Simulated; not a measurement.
# Ag2ScIn, r2SCAN: a self-consistent calculation at fixed positions

Program: an electronic-structure code (development build), plane waves with its own PAW datasets. The cell is disordered. It was generated, and needn't be a real material.

## Input

Lengths are in Å, energies in eV and positions fractional. Keys for the starting density, mixing and convergence are left out.

```yaml
crystal:
  lattice:
    - [4.544752, 1.074106, 0.0242]
    - [0.356369, 4.616239, -0.073942]
    - [-0.179708, -0.000951, 4.006123]
  atoms:
    - { symbol: Ag, position: [0.736924, 0.932208, 0.129105] }
    - { symbol: Ag, position: [0.191419, 0.143555, 0.270269] }
    - { symbol: Sc, position: [0.13354, 0.662692, 0.65869] }
    - { symbol: In, position: [0.722673, 0.320182, 0.640656] }
kpoints:
  mp_grid: { grid: [4, 4, 5], shift: [0.0, 0.0, 0.0] }
magnetization:
  spin_polarized: false
scf:
  occupations: { method: fermi_dirac }
  lower_state_search: "off"
hamiltonian:
  pseudopotentials: { kind: paw }
  xc: r2scan
basis:
  ecutwfc: 500
```

## Result

- Free energy: -22959.2132 eV per cell, -5739.8033 eV per atom (its zero depends on the PAW datasets)
- Energy extrapolated to zero smearing: -22959.1687 eV per cell
- Valence electrons: 62
- k-points at the start of the run: 42
- Spin: not polarised

Electrons near each atom are the smooth valence density's integral over a sphere (radii in Å: Ag 1.40, Sc 1.40, In 1.40). The spheres may overlap, only waves up to 11 Å⁻¹ are summed, and the values aren't ionic charges.

| Atom | Electrons |
|---|---|
| Ag 1 | 18.33 |
| Ag 2 | 18.30 |
| Sc 3 | 9.55 |
| In 4 | 11.71 |

Long-wave Fourier components of the smooth valence density, as the integral over the cell of the density times exp(-iG·r), in electrons:

| h k l | d, Å | Re | Im |
|---|---|---|---|
| 1 0 0 | 4.446 | 8.09 | 4.69 |
| 0 1 0 | 4.411 | 15.3 | -7.73 |
| 0 0 1 | 4.007 | -1.77 | -11.9 |
| 1 1 0 | 3.752 | -3.65 | 4.87 |
| 1 0 -1 | 3.029 | 1.71 | 9.35 |
| 0 1 -1 | 2.978 | 15.9 | 27.5 |
| 0 1 1 | 2.954 | 5.44 | -14.8 |
| 1 0 1 | 2.927 | -7.02 | 6.62 |
| 1 1 -1 | 2.789 | -2.53 | -10.2 |
| 1 -1 0 | 2.743 | 4.02 | 2.49 |
| 1 1 1 | 2.691 | -13.8 | 22.7 |
| 2 1 0 | 2.283 | -12.9 | 3.85 |
| 1 -1 -1 | 2.280 | -0.51 | 28.4 |
| 1 2 0 | 2.269 | -25.8 | -0.92 |

This state isn't known to be the ground state.
